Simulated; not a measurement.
# Si4S4Zr4, PBE: a self-consistent calculation at fixed positions

Program: an electronic-structure code (development build), plane waves with its own PAW datasets. The cell is strained, with displaced atoms. It was generated, and needn't be a real material.

## Input

Lengths are in Å, energies in eV and positions fractional. Keys for the starting density, mixing and convergence are left out.

```yaml
crystal:
  lattice:
    - [7.2041, -0.00753, 0.0279]
    - [-0.003765, 3.60474, 0.002509]
    - [0.031712, 0.005704, 8.194055]
  atoms:
    - { symbol: Si, position: [0.998399, 0.029314, 0.020889] }
    - { symbol: Si, position: [0.504395, 0.000293, 0.989475] }
    - { symbol: Si, position: [0.285496, 0.482367, 0.013364] }
    - { symbol: Si, position: [0.744071, 0.478577, 0.00496] }
    - { symbol: S, position: [0.992701, 0.529494, 0.633906] }
    - { symbol: S, position: [0.507899, 0.515554, 0.605608] }
    - { symbol: S, position: [0.251026, 0.958533, 0.349484] }
    - { symbol: S, position: [0.726792, 0.974893, 0.388797] }
    - { symbol: Zr, position: [0.04844, 0.475155, 0.279507] }
    - { symbol: Zr, position: [0.514662, 0.52871, 0.270268] }
    - { symbol: Zr, position: [0.242415, 0.06489, 0.732613] }
    - { symbol: Zr, position: [0.749046, 0.990289, 0.749481] }
kpoints:
  mp_grid: { grid: [3, 5, 3], shift: [0.0, 0.0, 0.0] }
magnetization:
  spin_polarized: false
scf:
  occupations: { method: fermi_dirac }
  lower_state_search: "off"
hamiltonian:
  pseudopotentials: { kind: paw }
  xc: pbe
basis:
  ecutwfc: 420
```

## Result

- Free energy: -22899.1065 eV per cell, -1908.2589 eV per atom (its zero depends on the PAW datasets)
- Energy extrapolated to zero smearing: -22899.0613 eV per cell
- Valence electrons: 88
- k-points at the start of the run: 23
- Spin: not polarised

Electrons near each atom are the smooth valence density's integral over a sphere (radii in Å: Si 1.40, S 1.32, Zr 1.40). The spheres may overlap, only waves up to 11 Å⁻¹ are summed, and the values aren't ionic charges.

| Atom | Electrons |
|---|---|
| Si 1 | 3.42 |
| Si 2 | 3.73 |
| Si 3 | 3.60 |
| Si 4 | 3.58 |
| S 5 | 5.44 |
| S 6 | 5.38 |
| S 7 | 5.65 |
| S 8 | 5.41 |
| Zr 9 | 10.19 |
| Zr 10 | 10.20 |
| Zr 11 | 9.94 |
| Zr 12 | 10.07 |

Long-wave Fourier components of the smooth valence density, as its integral over the cell times exp(-iG·r), in electrons:

| h k l | d, Å | Re | Im |
|---|---|---|---|
| 0 0 1 | 8.194 | -6.02 | -0.92 |
| 1 0 0 | 7.204 | -1.65 | -1.46 |
| 1 0 1 | 5.431 | -3.34 | 1.84 |
| 1 0 -1 | 5.390 | 3.12 | -1.04 |
| 0 0 2 | 4.097 | -22.7 | 2.30 |
| 0 1 0 | 3.605 | -0.55 | -0.55 |
| 2 0 0 | 3.602 | -1.07 | -6.66 |
| 1 0 2 | 3.573 | -2.36 | 2.43 |
| 1 0 -2 | 3.550 | -0.64 | 3.53 |
| 2 0 1 | 3.307 | -6.12 | -14.0 |
| 0 1 1 | 3.301 | 4.36 | 15.0 |
| 0 1 -1 | 3.298 | -1.00 | -18.7 |
| 2 0 -1 | 3.288 | 3.39 | 18.0 |
| 1 -1 0 | 3.226 | 3.44 | 3.96 |

This state isn't known to be the ground state.
